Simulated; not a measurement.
# As4H12, r2SCAN: a self-consistent calculation at fixed positions

Program: an electronic-structure code (development build), plane waves with its own PAW datasets. The cell is strained, with displaced atoms. It was generated, and needn't be a real material.

## Input

Lengths are in Å, energies in eV and positions fractional. Keys for the starting density, mixing and convergence are left out.

```yaml
crystal:
  lattice:
    - [6.183001, 0.094515, -0.09141]
    - [0.094515, 6.380359, 0.107627]
    - [-0.09141, 0.107627, 6.28477]
  atoms:
    - { symbol: As, position: [0.254546, 0.246072, 0.2474] }
    - { symbol: As, position: [0.25483, 0.740911, 0.754402] }
    - { symbol: As, position: [0.747887, 0.753574, 0.244557] }
    - { symbol: As, position: [0.751999, 0.250317, 0.75153] }
    - { symbol: H, position: [0.189707, 0.497496, 0.005237] }
    - { symbol: H, position: [0.993247, 0.683658, 0.502493] }
    - { symbol: H, position: [0.820323, 0.493381, 0.999775] }
    - { symbol: H, position: [0.001084, 0.317406, 0.505685] }
    - { symbol: H, position: [0.996446, 0.182641, 0.4923] }
    - { symbol: H, position: [0.500114, 0.996733, 0.686245] }
    - { symbol: H, position: [0.000455, 0.814653, 0.502] }
    - { symbol: H, position: [0.507705, 0.997348, 0.310457] }
    - { symbol: H, position: [0.305522, 0.499683, 0.998883] }
    - { symbol: H, position: [0.509401, 0.997213, 0.190216] }
    - { symbol: H, position: [0.680407, 0.499117, 0.002553] }
    - { symbol: H, position: [0.502141, 0.000547, 0.811186] }
kpoints:
  mp_grid: { grid: [3, 3, 3], shift: [0.0, 0.0, 0.0] }
magnetization:
  spin_polarized: false
scf:
  occupations: { method: fermi_dirac, width: 0.0299 }
  lower_state_search: "off"
hamiltonian:
  pseudopotentials: { kind: paw }
  xc: r2scan
basis:
  ecutwfc: 500
```

## Result

- Free energy: -19633.9321 eV per cell, -1227.1208 eV per atom (its zero depends on the PAW datasets)
- Energy extrapolated to zero smearing: -19633.9091 eV per cell
- Valence electrons: 72
- k-points at the start of the run: 14
- Spin: not polarised

Electrons near each atom are the smooth valence density's integral over a sphere (radii in Å: As 1.40, H 0.66). The spheres may overlap, only waves up to 11 Å⁻¹ are summed, and the values aren't ionic charges.

| Atom | Electrons |
|---|---|
| As 1 | 13.59 |
| As 2 | 13.58 |
| As 3 | 13.60 |
| As 4 | 13.54 |
| H 5 | 0.80 |
| H 6 | 0.69 |
| H 7 | 0.67 |
| H 8 | 0.66 |
| H 9 | 0.67 |
| H 10 | 0.74 |
| H 11 | 0.69 |
| H 12 | 0.76 |
| H 13 | 0.80 |
| H 14 | 0.76 |
| H 15 | 0.67 |
| H 16 | 0.74 |

Long-wave Fourier components of the smooth valence density, as its integral over the cell times exp(-iG·r), in electrons:

| h k l | d, Å | Re | Im |
|---|---|---|---|
| 0 1 0 | 6.375 | -0.18 | -0.01 |
| 0 0 1 | 6.280 | 1.18 | -0.04 |
| 1 0 0 | 6.179 | -0.78 | 0.09 |
| 0 1 1 | 4.553 | -2.93 | -0.92 |
| 1 1 0 | 4.507 | -2.95 | 0.39 |
| 1 0 -1 | 4.472 | -2.88 | -0.38 |
| 0 1 -1 | 4.398 | -2.82 | 1.66 |
| 1 -1 0 | 4.370 | -2.79 | 1.16 |
| 1 0 1 | 4.340 | -2.72 | 0.21 |
| 1 1 1 | 3.666 | -0.07 | 44.7 |
| 1 -1 -1 | 3.665 | 1.29 | 44.7 |
| 1 1 -1 | 3.657 | -0.15 | -44.5 |
| 1 -1 1 | 3.514 | -1.04 | -43.5 |
| 0 2 0 | 3.188 | -38.0 | -1.04 |

This state isn't known to be the ground state.
